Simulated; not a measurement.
# In12, r2SCAN: a self-consistent calculation at fixed positions

Program: an electronic-structure code (development build), plane waves with its own PAW datasets. The cell is a known structure type with other elements put in, then strained and with its atoms displaced. It was generated, and needn't be a real material.

## Input

Lengths are in Å, energies in eV and positions fractional. Keys for the starting density, mixing and convergence are left out.

```yaml
crystal:
  lattice:
    - [7.909783, 0.137384, 0.176074]
    - [-3.835914, 6.699054, 0.062016]
    - [0.07082, -4.364081, 6.517045]
  atoms:
    - { symbol: In, position: [0.968695, 0.636409, 0.693114] }
    - { symbol: In, position: [0.984018, 0.947653, 0.645885] }
    - { symbol: In, position: [0.691814, 0.700002, 0.679314] }
    - { symbol: In, position: [0.99312, 0.374069, 0.329685] }
    - { symbol: In, position: [0.351707, 0.338478, 0.33722] }
    - { symbol: In, position: [0.000884, 0.02087, 0.364297] }
    - { symbol: In, position: [0.255274, 0.826504, 0.041812] }
    - { symbol: In, position: [0.211863, 0.490427, 0.108119] }
    - { symbol: In, position: [0.659596, 0.85467, 0.088663] }
    - { symbol: In, position: [0.78447, 0.150614, 0.957483] }
    - { symbol: In, position: [0.335599, 0.11309, 0.915671] }
    - { symbol: In, position: [0.78908, 0.615135, 0.979464] }
kpoints:
  mp_grid: { grid: [3, 3, 3], shift: [0.5, 0.5, 0.5] }
magnetization:
  spin_polarized: false
scf:
  occupations: { method: methfessel_paxton, width: 0.1027 }
  lower_state_search: "off"
hamiltonian:
  pseudopotentials: { kind: paw }
  xc: r2scan
basis:
  ecutwfc: 500
```

## Result

- Free energy: -67334.3599 eV per cell, -5611.1967 eV per atom (its zero depends on the PAW datasets)
- Energy extrapolated to zero smearing: -67334.3590 eV per cell
- Valence electrons: 156
- k-points at the start of the run: 14
- Spin: not polarised

Electrons near each atom are the smooth valence density's integral over a sphere (radii in Å: In 1.40). The spheres may overlap, only waves up to 11 Å⁻¹ are summed, and the values aren't ionic charges.

| Atom | Electrons |
|---|---|
| In 1 | 11.88 |
| In 2 | 11.94 |
| In 3 | 11.94 |
| In 4 | 11.72 |
| In 5 | 11.51 |
| In 6 | 11.68 |
| In 7 | 11.54 |
| In 8 | 11.54 |
| In 9 | 11.77 |
| In 10 | 11.60 |
| In 11 | 11.52 |
| In 12 | 11.72 |

Long-wave Fourier components of the smooth valence density, as its integral over the cell times exp(-iG·r), in electrons:

| h k l | d, Å | Re | Im |
|---|---|---|---|
| 1 0 0 | 6.662 | 30.0 | 4.83 |
| 0 0 1 | 6.607 | 26.7 | -4.17 |
| 1 -1 0 | 6.337 | 22.0 | 0.48 |
| 0 1 -1 | 6.315 | 29.3 | -0.14 |
| 0 1 0 | 5.701 | 4.46 | 12.5 |
| 1 -1 1 | 5.605 | 5.99 | 6.29 |
| 1 0 -1 | 5.521 | 2.24 | -2.26 |
| 1 0 1 | 4.150 | -38.5 | 2.53 |
| 1 1 -1 | 3.972 | -13.2 | 0.74 |
| 1 -1 -1 | 3.960 | -50.1 | -1.90 |
| 2 -1 0 | 3.950 | -13.5 | 9.71 |
| 0 1 -2 | 3.917 | -31.2 | -3.48 |
| 1 -2 1 | 3.859 | -12.1 | -5.19 |
| 1 1 0 | 3.499 | -17.0 | 4.49 |

This state isn't known to be the ground state.
